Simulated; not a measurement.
# Sc2Fe2O6, PBE +U: a self-consistent calculation at fixed positions

Program: an electronic-structure code (development build), plane waves with its own PAW datasets. The cell matches entry 4122825 of the Crystallography Open Database, at 0.999 times its volume per atom.

## Input

Lengths are in Å, energies in eV and positions fractional. Keys for the starting density, mixing and convergence are left out.

```yaml
crystal:
  lattice:
    - [2.597163, 4.498417, 0.0]
    - [-2.597163, 4.498417, 0.0]
    - [0.0, -2.998941, 4.643218]
  atoms:
    - { symbol: Sc, position: [0.2105, 0.2105, 0.6315] }
    - { symbol: Sc, position: [0.7105, 0.7105, 0.1315] }
    - { symbol: Fe, position: [0.0, 0.0, 0.0], spin: 4.0 }
    - { symbol: Fe, position: [0.5, 0.5, 0.5], spin: 4.0 }
    - { symbol: O, position: [0.1205, 0.3997, 0.3135] }
    - { symbol: O, position: [0.7933, 0.1205, 0.3135] }
    - { symbol: O, position: [0.3997, 0.7933, 0.3135] }
    - { symbol: O, position: [0.2933, 0.8997, 0.8135] }
    - { symbol: O, position: [0.8997, 0.6205, 0.8135] }
    - { symbol: O, position: [0.6205, 0.2933, 0.8135] }
kpoints:
  mp_grid: { grid: [4, 4, 4], shift: [0.0, 0.0, 0.0] }
magnetization:
  spin_polarized: true
scf:
  occupations: { method: fermi_dirac, width: 0.0191 }
hamiltonian:
  pseudopotentials: { kind: paw }
  xc: pbe
  hubbard:
    sites: [{ species: Fe, l: d, u_eff: 1.83 }]
    projectors: all-electron-ortho-atomic
basis:
  ecutwfc: 420
```

## Result

- Free energy: -16644.3586 eV per cell, -1664.4359 eV per atom (its zero depends on the PAW datasets)
- Energy extrapolated to zero smearing: -16644.3586 eV per cell
- Valence electrons: 90
- k-points at the start of the run: 36 (the crystal's symmetry wasn't imposed)
- Spin: collinear
- Total spin moment of the cell: about 0.0 μB

Electrons near each atom are the smooth valence density's integral over a sphere (radii in Å: Sc 1.40, Fe 1.40, O 0.95). The spheres may overlap, only waves up to 11 Å⁻¹ are summed, and the values aren't ionic charges. The spin moments are the program's own, from other spheres that don't overlap.

| Atom | Electrons | Spin moment, μB |
|---|---|---|
| Sc 1 | 10.10 | 0.02 |
| Sc 2 | 10.10 | -0.02 |
| Fe 3 | 15.79 | 3.68 |
| Fe 4 | 15.79 | -3.68 |
| O 5 | 5.74 | -0.06 |
| O 6 | 5.74 | -0.06 |
| O 7 | 5.74 | -0.06 |
| O 8 | 5.74 | 0.06 |
| O 9 | 5.74 | 0.06 |
| O 10 | 5.74 | 0.06 |

Long-wave Fourier components of the smooth valence density, as its integral over the cell times exp(-iG·r), in electrons:

| h k l | d, Å | Re | Im |
|---|---|---|---|
| 1 1 0 | 3.779 | 14.1 | -10.1 |
| 0 1 -1 | 3.779 | 14.1 | 10.1 |
| 1 0 -1 | 3.779 | 14.1 | 10.1 |
| 0 1 1 | 2.754 | 24.6 | 9.40 |
| 1 0 1 | 2.754 | 24.6 | 9.40 |
| 1 1 -2 | 2.754 | 24.6 | -9.40 |
| 1 -1 0 | 2.597 | 19.9 | 0.00 |
| 1 2 -1 | 2.597 | 19.9 | 0.00 |
| 2 1 -1 | 2.597 | 19.9 | 0.00 |
| 0 0 2 | 2.322 | 2.92 | 5.81 |
| 1 2 0 | 2.267 | 16.4 | -6.89 |
| 2 1 0 | 2.267 | -16.4 | 6.89 |
| 1 -1 1 | 2.267 | 16.4 | -6.89 |
| 1 -1 -1 | 2.267 | -16.4 | -6.89 |

This state isn't known to be the ground state.
